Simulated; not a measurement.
# Pb2V6, PBE: a self-consistent calculation at fixed positions

Program: an electronic-structure code (development build), plane waves with its own PAW datasets. The cell is strained, with displaced atoms. It was generated, and needn't be a real material.

## Input

Lengths are in Å, energies in eV and positions fractional. Keys for the starting density, mixing and convergence are left out.

```yaml
crystal:
  lattice:
    - [5.087317, -0.043127, -0.043273]
    - [-0.043127, 5.100696, 0.029335]
    - [-0.043273, 0.029335, 5.080674]
  atoms:
    - { symbol: Pb, position: [0.982577, 0.007569, 0.994097] }
    - { symbol: Pb, position: [0.512596, 0.520851, 0.509835] }
    - { symbol: V, position: [0.247879, 0.996881, 0.520143] }
    - { symbol: V, position: [0.519745, 0.751573, 0.993484] }
    - { symbol: V, position: [0.753353, 0.006628, 0.483999] }
    - { symbol: V, position: [0.500165, 0.24362, 0.000405] }
    - { symbol: V, position: [0.983795, 0.53479, 0.756252] }
    - { symbol: V, position: [0.025986, 0.490438, 0.242941] }
kpoints:
  mp_grid: { grid: [4, 4, 4], shift: [0.0, 0.0, 0.5] }
magnetization:
  spin_polarized: false
scf:
  occupations: { method: fermi_dirac }
  lower_state_search: "off"
hamiltonian:
  pseudopotentials: { kind: paw }
  xc: pbe
basis:
  ecutwfc: 420
```

## Result

- Free energy: -41284.9547 eV per cell, -5160.6193 eV per atom (its zero depends on the PAW datasets)
- Energy extrapolated to zero smearing: -41284.7923 eV per cell
- Valence electrons: 106
- k-points at the start of the run: 32
- Spin: not polarised

Electrons near each atom are the smooth valence density's integral over a sphere (radii in Å: Pb 1.40, V 1.40). The spheres may overlap, only waves up to 11 Å⁻¹ are summed, and the values aren't ionic charges.

| Atom | Electrons |
|---|---|
| Pb 1 | 12.47 |
| Pb 2 | 12.44 |
| V 3 | 12.16 |
| V 4 | 12.24 |
| V 5 | 12.22 |
| V 6 | 12.17 |
| V 7 | 12.24 |
| V 8 | 12.15 |

Long-wave Fourier components of the smooth valence density, as the integral over the cell of the density times exp(-iG·r), in electrons:

| h k l | d, Å | Re | Im |
|---|---|---|---|
| 0 1 0 | 5.100 | 0.91 | 2.42 |
| 1 0 0 | 5.086 | 0.23 | 2.78 |
| 0 0 1 | 5.080 | 1.08 | 1.80 |
| 1 -1 0 | 3.632 | -0.04 | 0.93 |
| 1 0 -1 | 3.625 | -0.16 | 1.91 |
| 0 1 1 | 3.620 | -4.56 | -1.09 |
| 0 1 -1 | 3.579 | 1.74 | -1.55 |
| 1 1 0 | 3.571 | -1.96 | 0.84 |
| 1 0 1 | 3.564 | -1.19 | 0.89 |
| 1 -1 -1 | 2.983 | -5.90 | -0.31 |
| 1 1 -1 | 2.927 | -4.95 | 1.45 |
| 1 -1 1 | 2.927 | 5.94 | 1.65 |
| 1 1 1 | 2.916 | -0.57 | 2.75 |
| 0 2 0 | 2.550 | 26.1 | -5.16 |

This state isn't known to be the ground state.
